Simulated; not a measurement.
# Sr2Si2, r2SCAN: a self-consistent calculation at fixed positions

Program: an electronic-structure code (development build), plane waves with its own PAW datasets. The cell is disordered. It was generated, and needn't be a real material.

## Input

Lengths are in Å, energies in eV and positions fractional. Keys for the starting density, mixing and convergence are left out.

```yaml
crystal:
  lattice:
    - [5.532188, -0.543974, -0.340485]
    - [0.421305, 5.402963, 0.240841]
    - [-0.557518, 1.274722, 3.799068]
  atoms:
    - { symbol: Sr, position: [0.152845, 0.371947, 0.494837] }
    - { symbol: Sr, position: [0.785119, 0.949188, 0.983718] }
    - { symbol: Si, position: [0.704887, 0.543724, 0.645911] }
    - { symbol: Si, position: [0.566996, 0.343344, 0.18989] }
kpoints:
  mp_grid: { grid: [4, 4, 5], shift: [0.0, 0.5, 0.0] }
magnetization:
  spin_polarized: false
scf:
  occupations: { method: fermi_dirac }
  lower_state_search: "off"
hamiltonian:
  pseudopotentials: { kind: paw }
  xc: r2scan
basis:
  ecutwfc: 500
```

## Result

- Free energy: -8388.5284 eV per cell, -2097.1321 eV per atom (its zero depends on the PAW datasets)
- Energy extrapolated to zero smearing: -8388.4913 eV per cell
- Valence electrons: 28
- k-points at the start of the run: 40
- Spin: not polarised

Electrons near each atom are the smooth valence density's integral over a sphere (radii in Å: Sr 1.40, Si 1.40). The spheres may overlap, only waves up to 11 Å⁻¹ are summed, and the values aren't ionic charges.

| Atom | Electrons |
|---|---|
| Sr 1 | 8.14 |
| Sr 2 | 8.18 |
| Si 3 | 3.47 |
| Si 4 | 3.43 |

Long-wave Fourier components of the smooth valence density, as its integral over the cell times exp(-iG·r), in electrons:

| h k l | d, Å | Re | Im |
|---|---|---|---|
| 1 0 0 | 5.417 | 2.47 | 5.15 |
| 0 1 0 | 5.083 | -2.29 | -4.45 |
| 1 1 0 | 3.822 | -4.93 | 5.99 |
| 0 0 1 | 3.695 | -0.55 | 0.14 |
| 0 1 1 | 3.656 | 7.73 | 5.07 |
| 1 -1 0 | 3.600 | 5.02 | 7.39 |
| 1 0 -1 | 3.446 | -0.85 | 7.67 |
| 1 -1 -1 | 3.331 | 1.90 | -1.01 |
| 1 1 1 | 2.798 | 4.72 | 3.73 |
| 1 0 1 | 2.768 | -2.50 | 7.72 |
| 2 0 0 | 2.708 | -5.37 | -2.68 |
| 0 1 -1 | 2.590 | 7.35 | 3.44 |
| 0 2 1 | 2.550 | 3.32 | -0.38 |
| 0 2 0 | 2.542 | 2.90 | 6.27 |

This state isn't known to be the ground state.
